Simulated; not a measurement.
# Se4Br4Sb4, revPBE: a self-consistent calculation at fixed positions

Program: an electronic-structure code (development build), plane waves with its own PAW datasets. The cell is a known structure type with other elements put in, at an estimated volume. It was generated, and needn't be a real material.

## Input

Lengths are in Å, energies in eV and positions fractional. Keys for the starting density, mixing and convergence are left out.

```yaml
crystal:
  lattice:
    - [8.273894, 0.0, 0.0]
    - [0.0, 9.787411, 0.0]
    - [0.0, 0.0, 3.985595]
  atoms:
    - { symbol: Se, position: [0.825, 0.08, 0.25] }
    - { symbol: Se, position: [0.175, 0.92, 0.75] }
    - { symbol: Se, position: [0.325, 0.42, 0.25] }
    - { symbol: Se, position: [0.675, 0.58, 0.75] }
    - { symbol: Br, position: [0.515, 0.835, 0.25] }
    - { symbol: Br, position: [0.485, 0.165, 0.75] }
    - { symbol: Br, position: [0.015, 0.665, 0.25] }
    - { symbol: Br, position: [0.985, 0.335, 0.75] }
    - { symbol: Sb, position: [0.12, 0.145, 0.25] }
    - { symbol: Sb, position: [0.88, 0.855, 0.75] }
    - { symbol: Sb, position: [0.62, 0.355, 0.25] }
    - { symbol: Sb, position: [0.38, 0.645, 0.75] }
kpoints:
  mp_grid: { grid: [2, 2, 5], shift: [0.0, 0.0, 0.0] }
magnetization:
  spin_polarized: false
scf:
  occupations: { method: fermi_dirac }
  lower_state_search: "off"
hamiltonian:
  pseudopotentials: { kind: paw }
  xc: revpbe
basis:
  ecutwfc: 420
```

## Result

- Free energy: -59010.0474 eV per cell, -4917.5039 eV per atom (its zero depends on the PAW datasets)
- Energy extrapolated to zero smearing: -59010.0450 eV per cell
- Valence electrons: 152
- k-points at the start of the run: 12
- Spin: not polarised

Electrons near each atom are the smooth valence density's integral over a sphere (radii in Å: Se 1.40, Br 1.40, Sb 1.40). The spheres may overlap, only waves up to 11 Å⁻¹ are summed, and the values aren't ionic charges.

| Atom | Electrons |
|---|---|
| Se 1 | 14.99 |
| Se 2 | 14.99 |
| Se 3 | 14.99 |
| Se 4 | 14.99 |
| Br 5 | 6.04 |
| Br 6 | 6.04 |
| Br 7 | 6.04 |
| Br 8 | 6.04 |
| Sb 9 | 12.87 |
| Sb 10 | 12.87 |
| Sb 11 | 12.87 |
| Sb 12 | 12.87 |

Long-wave Fourier components of the smooth valence density, as its integral over the cell times exp(-iG·r), in electrons:

| h k l | d, Å | Re | Im |
|---|---|---|---|
| 1 1 0 | 6.319 | 34.4 | 0.00 |
| 1 -1 0 | 6.319 | 34.4 | 0.00 |
| 0 2 0 | 4.894 | 7.87 | 0.00 |
| 1 2 0 | 4.212 | 8.45 | 0.00 |
| 1 -2 0 | 4.212 | -8.45 | 0.00 |
| 2 0 0 | 4.137 | -10.3 | 0.00 |
| 2 1 0 | 3.811 | -10.7 | 0.00 |
| 2 -1 0 | 3.811 | 10.7 | 0.00 |
| 0 1 1 | 3.691 | -42.1 | 0.00 |
| 0 1 -1 | 3.691 | 42.1 | 0.00 |
| 1 1 1 | 3.371 | 20.9 | 0.00 |
| 1 1 -1 | 3.371 | -20.9 | 0.00 |
| 1 -1 1 | 3.371 | 20.9 | 0.00 |
| 1 -1 -1 | 3.371 | -20.9 | 0.00 |

This state isn't known to be the ground state.
